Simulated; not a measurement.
# Sm2Ho2Al8, PBEsol: a self-consistent calculation at fixed positions

Program: an electronic-structure code (development build), plane waves with its own PAW datasets. The cell is a known structure type with other elements put in, at an estimated volume. It was generated, and needn't be a real material.

## Input

Lengths are in Å, energies in eV and positions fractional. Keys for the starting density, mixing and convergence are left out.

```yaml
crystal:
  lattice:
    - [4.258016, 0.0, 0.0]
    - [2.129008, -8.101544, 0.0]
    - [0.0, 0.0, -6.873471]
  atoms:
    - { symbol: Sm, position: [0.38404, 0.23192, 0.75] }
    - { symbol: Sm, position: [0.61596, 0.76808, 0.25] }
    - { symbol: Ho, position: [0.72547, 0.54906, 0.75] }
    - { symbol: Ho, position: [0.27453, 0.45094, 0.25] }
    - { symbol: Al, position: [0.19004, 0.61992, 0.9473] }
    - { symbol: Al, position: [0.80996, 0.38008, 0.4473] }
    - { symbol: Al, position: [0.80996, 0.38008, 0.0527] }
    - { symbol: Al, position: [0.19004, 0.61992, 0.5527] }
    - { symbol: Al, position: [0.578, 0.844, 0.75] }
    - { symbol: Al, position: [0.422, 0.156, 0.25] }
    - { symbol: Al, position: [0.0, 0.0, 0.0] }
    - { symbol: Al, position: [0.0, 0.0, 0.5] }
kpoints:
  mp_grid: { grid: [5, 3, 3], shift: [0.5, 0.5, 0.0] }
magnetization:
  spin_polarized: false
scf:
  occupations: { method: fermi_dirac, width: 0.039 }
  lower_state_search: "off"
hamiltonian:
  pseudopotentials: { kind: paw }
  xc: pbesol
basis:
  ecutwfc: 420
```

## Result

- Free energy: -42885.2542 eV per cell, -3573.7712 eV per atom (its zero depends on the PAW datasets)
- Energy extrapolated to zero smearing: -42884.9430 eV per cell
- Valence electrons: 98
- k-points at the start of the run: 16
- Spin: not polarised

Electrons near each atom are the smooth valence density's integral over a sphere (radii in Å: Sm 1.40, Ho 1.40, Al 1.40). The spheres may overlap, only waves up to 11 Å⁻¹ are summed, and the values aren't ionic charges.

| Atom | Electrons |
|---|---|
| Sm 1 | 13.72 |
| Sm 2 | 13.72 |
| Ho 3 | 19.78 |
| Ho 4 | 19.78 |
| Al 5 | 2.44 |
| Al 6 | 2.44 |
| Al 7 | 2.44 |
| Al 8 | 2.44 |
| Al 9 | 2.14 |
| Al 10 | 2.14 |
| Al 11 | 1.83 |
| Al 12 | 1.83 |

Long-wave Fourier components of the smooth valence density, as its integral over the cell times exp(-iG·r), in electrons:

| h k l | d, Å | Re | Im |
|---|---|---|---|
| 0 1 0 | 8.101 | -33.7 | 0.00 |
| 0 1 1 | 5.241 | 9.73 | 0.00 |
| 0 1 -1 | 5.241 | -9.73 | 0.00 |
| 1 0 0 | 4.118 | -19.5 | 0.00 |
| 1 1 0 | 4.118 | -19.5 | 0.00 |
| 0 2 0 | 4.051 | 6.70 | 0.00 |
| 1 0 1 | 3.533 | -16.3 | 0.00 |
| 1 0 -1 | 3.533 | 16.3 | 0.00 |
| 1 1 1 | 3.533 | 16.3 | 0.00 |
| 1 1 -1 | 3.533 | -16.3 | 0.00 |
| 0 2 1 | 3.490 | 21.5 | 0.00 |
| 0 2 -1 | 3.490 | -21.5 | 0.00 |
| 0 0 2 | 3.437 | -46.6 | 0.00 |
| 1 2 0 | 3.344 | 22.6 | 0.00 |

This state isn't known to be the ground state.
